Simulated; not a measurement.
# SnH6K2O6, a composed functional: a self-consistent calculation at fixed positions

Program: an electronic-structure code (development build), plane waves with its own PAW datasets. The cell is strained, with displaced atoms. It was generated, and needn't be a real material.

## Input

Lengths are in Å, energies in eV and positions fractional. Keys for the starting density, mixing and convergence are left out.

```yaml
crystal:
  lattice:
    - [3.257662, 1.920806, 4.235766]
    - [-3.218192, 1.941043, 4.196595]
    - [0.037261, -3.735275, 4.160217]
  atoms:
    - { symbol: Sn, position: [0.999447, 0.002023, 0.012017] }
    - { symbol: H, position: [0.23658, 0.354967, 0.800892] }
    - { symbol: H, position: [0.809702, 0.242722, 0.351778] }
    - { symbol: H, position: [0.358707, 0.798663, 0.236435] }
    - { symbol: H, position: [0.763685, 0.647514, 0.194064] }
    - { symbol: H, position: [0.202743, 0.767847, 0.630407] }
    - { symbol: H, position: [0.643268, 0.203142, 0.762565] }
    - { symbol: K, position: [0.280768, 0.30189, 0.284322] }
    - { symbol: K, position: [0.702724, 0.717432, 0.718482] }
    - { symbol: O, position: [0.29596, 0.1753, 0.787068] }
    - { symbol: O, position: [0.795984, 0.290264, 0.172466] }
    - { symbol: O, position: [0.171321, 0.804433, 0.28962] }
    - { symbol: O, position: [0.68882, 0.826022, 0.209452] }
    - { symbol: O, position: [0.208025, 0.701767, 0.816493] }
    - { symbol: O, position: [0.819117, 0.207998, 0.689151] }
kpoints:
  mp_grid: { grid: [4, 4, 4], shift: [0.0, 0.0, 0.0] }
magnetization:
  spin_polarized: false
scf:
  occupations: { method: methfessel_paxton, width: 0.0643 }
  lower_state_search: "off"
hamiltonian:
  pseudopotentials: { kind: paw }
  xc: { exchange: r2scan, correlation: pbesol }
basis:
  ecutwfc: 500
```

## Result

- Free energy: -12661.7050 eV per cell, -844.1137 eV per atom (its zero depends on the PAW datasets)
- Energy extrapolated to zero smearing: -12661.7050 eV per cell
- Valence electrons: 74
- k-points at the start of the run: 36
- Spin: not polarised

Electrons near each atom are the smooth valence density's integral over a sphere (radii in Å: Sn 1.40, H 0.66, K 1.40, O 0.95). The spheres may overlap, only waves up to 11 Å⁻¹ are summed, and the values aren't ionic charges.

| Atom | Electrons |
|---|---|
| Sn 1 | 12.83 |
| H 2 | 1.06 |
| H 3 | 1.05 |
| H 4 | 0.99 |
| H 5 | 1.07 |
| H 6 | 1.00 |
| H 7 | 1.11 |
| K 8 | 7.86 |
| K 9 | 7.87 |
| O 10 | 5.91 |
| O 11 | 5.96 |
| O 12 | 5.94 |
| O 13 | 5.89 |
| O 14 | 5.88 |
| O 15 | 5.90 |

Long-wave Fourier components of the smooth valence density, as its integral over the cell times exp(-iG·r), in electrons:

| h k l | d, Å | Re | Im |
|---|---|---|---|
| 1 0 0 | 5.161 | 11.7 | -0.20 |
| 0 1 0 | 5.144 | 12.4 | -0.16 |
| 0 0 1 | 5.128 | 11.9 | -0.78 |
| 1 1 0 | 4.253 | 8.74 | -0.53 |
| 1 0 1 | 4.201 | 8.21 | -1.46 |
| 1 1 1 | 4.197 | 11.4 | -1.17 |
| 0 1 1 | 4.145 | 8.05 | -0.41 |
| 0 1 -1 | 3.272 | 8.51 | 1.00 |
| 1 0 -1 | 3.253 | 8.27 | 1.15 |
| 1 -1 0 | 3.238 | 8.24 | 1.59 |
| 1 1 -1 | 2.776 | 5.48 | 0.56 |
| 2 1 1 | 2.769 | 4.37 | -1.73 |
| 1 -1 1 | 2.751 | 6.45 | -0.60 |
| 1 2 1 | 2.747 | 3.86 | -1.95 |

This state isn't known to be the ground state.
